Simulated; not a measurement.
# PtSc, a composed functional: a self-consistent calculation at fixed positions

Program: an electronic-structure code (development build), plane waves with its own PAW datasets. The cell matches entry 1523662 of the Crystallography Open Database, at 0.998 times its volume per atom.

## Input

Lengths are in Å, energies in eV and positions fractional. Keys for the starting density, mixing and convergence are left out.

```yaml
crystal:
  lattice:
    - [3.26546522, 0.0, 0.0]
    - [0.0, 3.26546522, 0.0]
    - [0.0, 0.0, 3.26546522]
  atoms:
    - { symbol: Pt, position: [0.0, 0.0, 0.0] }
    - { symbol: Sc, position: [0.5, 0.5, 0.5] }
kpoints:
  mp_grid: { grid: [6, 6, 6], shift: [0.5, 0.5, 0.5] }
magnetization:
  spin_polarized: false
scf:
  occupations: { method: fermi_dirac }
  lower_state_search: "off"
hamiltonian:
  pseudopotentials: { kind: paw }
  xc: { exchange: { pbe: 0.53, rpw86: 0.47 }, correlation: lyp }
basis:
  ecutwfc: 420
```

## Result

- Free energy: -14694.0161 eV per cell, -7347.0081 eV per atom (its zero depends on the PAW datasets)
- Energy extrapolated to zero smearing: -14693.9771 eV per cell
- Valence electrons: 29
- k-points at the start of the run: 10
- Spin: not polarised

Electrons near each atom are the smooth valence density's integral over a sphere (radii in Å: Pt 1.40, Sc 1.40). The spheres may overlap, only waves up to 11 Å⁻¹ are summed, and the values aren't ionic charges.

| Atom | Electrons |
|---|---|
| Pt 1 | 17.10 |
| Sc 2 | 9.73 |

Long-wave Fourier components of the smooth valence density, as its integral over the cell times exp(-iG·r), in electrons:

| h k l | d, Å | Re | Im |
|---|---|---|---|
| 0 0 1 | 3.265 | 4.96 | 0.00 |
| 0 1 0 | 3.265 | 4.96 | 0.00 |
| 1 0 0 | 3.265 | 4.96 | 0.00 |
| 0 1 1 | 2.309 | 12.9 | 0.00 |
| 0 1 -1 | 2.309 | 12.9 | 0.00 |
| 1 0 1 | 2.309 | 12.9 | 0.00 |
| 1 0 -1 | 2.309 | 12.9 | 0.00 |
| 1 1 0 | 2.309 | 12.9 | 0.00 |
| 1 -1 0 | 2.309 | 12.9 | 0.00 |
| 1 1 1 | 1.885 | 1.86 | 0.00 |
| 1 1 -1 | 1.885 | 1.86 | 0.00 |
| 1 -1 1 | 1.885 | 1.86 | 0.00 |
| 1 -1 -1 | 1.885 | 1.86 | 0.00 |
| 0 0 2 | 1.633 | 7.00 | 0.00 |

This state isn't known to be the ground state.
